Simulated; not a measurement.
# Sc4B8, r2SCAN: a self-consistent calculation at fixed positions

Program: an electronic-structure code (development build), plane waves with its own PAW datasets. The cell is a slab in vacuum. It was generated, and needn't be a real material.

## Input

Lengths are in Å, energies in eV and positions fractional. Keys for the starting density, mixing and convergence are left out.

```yaml
crystal:
  lattice:
    - [3.141541, 0.0, 0.0]
    - [-0.095143, 3.556243, 0.0]
    - [0.0, 0.0, 27.25538827]
  atoms:
    - { symbol: Sc, position: [0.002273, 0.031129, 0.31186494] }
    - { symbol: Sc, position: [0.454374, 0.072225, 0.40998702] }
    - { symbol: Sc, position: [0.942876, 0.031257, 0.51153489] }
    - { symbol: Sc, position: [0.467413, 0.085053, 0.6188619] }
    - { symbol: B, position: [0.905331, 0.502063, 0.37616043] }
    - { symbol: B, position: [0.408066, 0.559798, 0.47783667] }
    - { symbol: B, position: [0.001534, 0.519073, 0.57984486] }
    - { symbol: B, position: [0.44893, 0.582836, 0.68813506] }
    - { symbol: B, position: [0.354477, 0.509511, 0.3459107] }
    - { symbol: B, position: [0.96136, 0.517239, 0.45416756] }
    - { symbol: B, position: [0.465678, 0.551844, 0.54190378] }
    - { symbol: B, position: [0.95099, 0.550658, 0.64794488] }
kpoints:
  mp_grid: { grid: [6, 5, 1], shift: [0.0, 0.0, 0.0] }
magnetization:
  spin_polarized: false
scf:
  occupations: { method: fermi_dirac }
  lower_state_search: "off"
hamiltonian:
  pseudopotentials: { kind: paw }
  xc: r2scan
efield:
  axis: 3
  dipole_correction: true
basis:
  ecutwfc: 500
```

## Result

- Free energy: -9817.1662 eV per cell, -818.0972 eV per atom (its zero depends on the PAW datasets)
- Energy extrapolated to zero smearing: -9817.0871 eV per cell
- Valence electrons: 68
- k-points at the start of the run: 16
- Spin: not polarised

Electrons near each atom are the smooth valence density's integral over a sphere (radii in Å: Sc 1.40, B 1.15). The spheres may overlap, only waves up to 11 Å⁻¹ are summed, and the values aren't ionic charges.

| Atom | Electrons |
|---|---|
| Sc 1 | 9.67 |
| Sc 2 | 9.88 |
| Sc 3 | 9.94 |
| Sc 4 | 9.75 |
| B 5 | 3.15 |
| B 6 | 3.45 |
| B 7 | 3.01 |
| B 8 | 2.37 |
| B 9 | 3.16 |
| B 10 | 3.26 |
| B 11 | 3.11 |
| B 12 | 2.93 |

Long-wave Fourier components of the smooth valence density, as its integral over the cell times exp(-iG·r), in electrons:

| h k l | d, Å | Re | Im |
|---|---|---|---|
| 0 0 1 | 27.255 | -50.2 | -6.19 |
| 0 0 2 | 13.628 | 13.7 | 4.27 |
| 0 0 3 | 9.085 | 10.3 | 2.71 |
| 0 0 4 | 6.814 | -9.59 | -5.03 |
| 0 0 5 | 5.451 | -2.17 | -0.55 |
| 0 0 6 | 4.543 | 7.45 | 6.52 |
| 0 0 7 | 3.894 | -4.37 | -4.10 |
| 0 1 0 | 3.556 | 13.3 | -6.64 |
| 0 1 1 | 3.526 | -11.1 | -0.40 |
| 0 1 -1 | 3.526 | -7.96 | 10.6 |
| 0 1 2 | 3.441 | 3.14 | 2.16 |
| 0 1 -2 | 3.441 | 0.87 | -4.99 |
| 0 0 8 | 3.407 | 2.73 | -5.96 |
| 0 1 3 | 3.312 | 2.70 | 0.73 |

This state isn't known to be the ground state.
